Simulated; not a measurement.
# O, PBE: a self-consistent calculation at fixed positions

Program: an electronic-structure code (development build), plane waves with its own PAW datasets. The system is an isolated atom, molecule or cluster in a periodic box.

## Input

Lengths are in Å, energies in eV and positions fractional. Keys for the starting density, mixing and convergence are left out.

```yaml
crystal:
  lattice:
    - [8.569902, 0.0, 0.0]
    - [0.0, 5.861976, 0.0]
    - [0.0, 0.0, 9.450722]
  atoms:
    - { symbol: O, position: [0.800634, 0.540012, 0.254042] }
kpoints:
  mp_grid: { grid: [1, 1, 1], shift: [0.0, 0.0, 0.0] }
magnetization:
  spin_polarized: false
scf:
  occupations: { method: fermi_dirac }
  lower_state_search: "off"
hamiltonian:
  pseudopotentials: { kind: paw }
  xc: pbe
basis:
  ecutwfc: 420
```

## Result

- Free energy: -560.3339 eV per cell, -560.3339 eV per atom (its zero depends on the PAW datasets)
- Energy extrapolated to zero smearing: -560.1429 eV per cell
- Valence electrons: 6
- k-points at the start of the run: 1
- Spin: not polarised

Electrons near each atom are the smooth valence density's integral over a sphere (radii in Å: O 0.95). The spheres may overlap, only waves up to 11 Å⁻¹ are summed, and the values aren't ionic charges.

| Atom | Electrons |
|---|---|
| O 1 | 5.00 |

Long-wave Fourier components of the smooth valence density, as its integral over the cell times exp(-iG·r), in electrons:

| h k l | d, Å | Re | Im |
|---|---|---|---|
| 0 0 1 | 9.451 | -0.15 | -5.76 |
| 1 0 0 | 8.570 | 1.79 | 5.43 |
| 1 0 1 | 6.348 | 5.18 | -1.85 |
| 1 0 -1 | 6.348 | -5.26 | 1.59 |
| 0 1 0 | 5.862 | -5.25 | 1.35 |
| 0 1 1 | 4.981 | 1.43 | 5.02 |
| 0 1 -1 | 4.981 | -1.17 | -5.09 |
| 1 1 0 | 4.838 | -2.79 | -4.36 |
| 1 -1 0 | 4.838 | -0.34 | -5.16 |
| 0 0 2 | 4.725 | -5.13 | 0.26 |
| 1 1 1 | 4.307 | -4.13 | 2.80 |
| 1 1 -1 | 4.307 | 4.27 | -2.58 |
| 1 -1 1 | 4.307 | -4.97 | 0.46 |
| 1 -1 -1 | 4.307 | 4.98 | -0.21 |

This state isn't known to be the ground state.
